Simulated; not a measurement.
# Rh3EuB2, PBE: a self-consistent calculation at fixed positions

Program: an electronic-structure code (development build), plane waves with its own PAW datasets. The cell is a known structure type with other elements put in, at an estimated volume. It was generated, and needn't be a real material.

## Input

Lengths are in Å, energies in eV and positions fractional. Keys for the starting density, mixing and convergence are left out.

```yaml
crystal:
  lattice:
    - [5.54693834, 0.0, 0.0]
    - [-2.77346917, 4.80379188, 0.0]
    - [0.0, 0.0, 3.17762751]
  atoms:
    - { symbol: Rh, position: [0.5, 0.0, 0.5], spin: 1.0 }
    - { symbol: Rh, position: [0.5, 0.5, 0.5], spin: -1.0 }
    - { symbol: Rh, position: [0.0, 0.5, 0.5], spin: 1.0 }
    - { symbol: Eu, position: [0.0, 0.0, 0.0], spin: -7.0 }
    - { symbol: B, position: [0.3333, 0.6667, 0.0] }
    - { symbol: B, position: [0.6666, 0.3333, 0.0] }
kpoints:
  mp_grid: { grid: [4, 4, 6], shift: [0.0, 0.0, 0.5] }
magnetization:
  spin_polarized: true
scf:
  occupations: { method: fermi_dirac }
hamiltonian:
  pseudopotentials: { kind: paw }
  xc: pbe
basis:
  ecutwfc: 420
```

## Result

- Free energy: -28290.5931 eV per cell, -4715.0989 eV per atom (its zero depends on the PAW datasets)
- Energy extrapolated to zero smearing: -28290.5062 eV per cell
- Valence electrons: 74
- k-points at the start of the run: 30
- Spin: collinear
- Total spin moment of the cell: about -6.8 μB

Electrons near each atom are the smooth valence density's integral over a sphere (radii in Å: Rh 1.40, Eu 1.40, B 1.15). The spheres may overlap, only waves up to 11 Å⁻¹ are summed, and the values aren't ionic charges. The spin moments are the program's own, from other spheres that don't overlap.

| Atom | Electrons | Spin moment, μB |
|---|---|---|
| Rh 1 | 16.48 | 0.02 |
| Rh 2 | 16.48 | 0.02 |
| Rh 3 | 16.48 | 0.02 |
| Eu 4 | 14.84 | -6.62 |
| B 5 | 2.84 | 0.00 |
| B 6 | 2.84 | 0.00 |

Long-wave Fourier components of the smooth valence density, as its integral over the cell times exp(-iG·r), in electrons:

| h k l | d, Å | Re | Im |
|---|---|---|---|
| 0 1 0 | 4.804 | -3.04 | 0.00 |
| 1 0 0 | 4.804 | -3.04 | 0.00 |
| 1 -1 0 | 4.804 | -3.04 | 0.00 |
| 0 0 1 | 3.178 | -20.5 | 0.00 |
| 1 1 0 | 2.773 | 1.15 | 0.00 |
| 1 -2 0 | 2.773 | 1.15 | 0.00 |
| 2 -1 0 | 2.773 | 1.15 | 0.00 |
| 0 1 1 | 2.650 | 17.1 | 0.00 |
| 0 1 -1 | 2.650 | 17.1 | 0.00 |
| 1 0 1 | 2.650 | 17.1 | 0.00 |
| 1 0 -1 | 2.650 | 17.1 | 0.00 |
| 1 -1 1 | 2.650 | 17.1 | 0.00 |
| 1 -1 -1 | 2.650 | 17.1 | 0.00 |
| 0 2 0 | 2.402 | 32.4 | 0.00 |

This state isn't known to be the ground state.
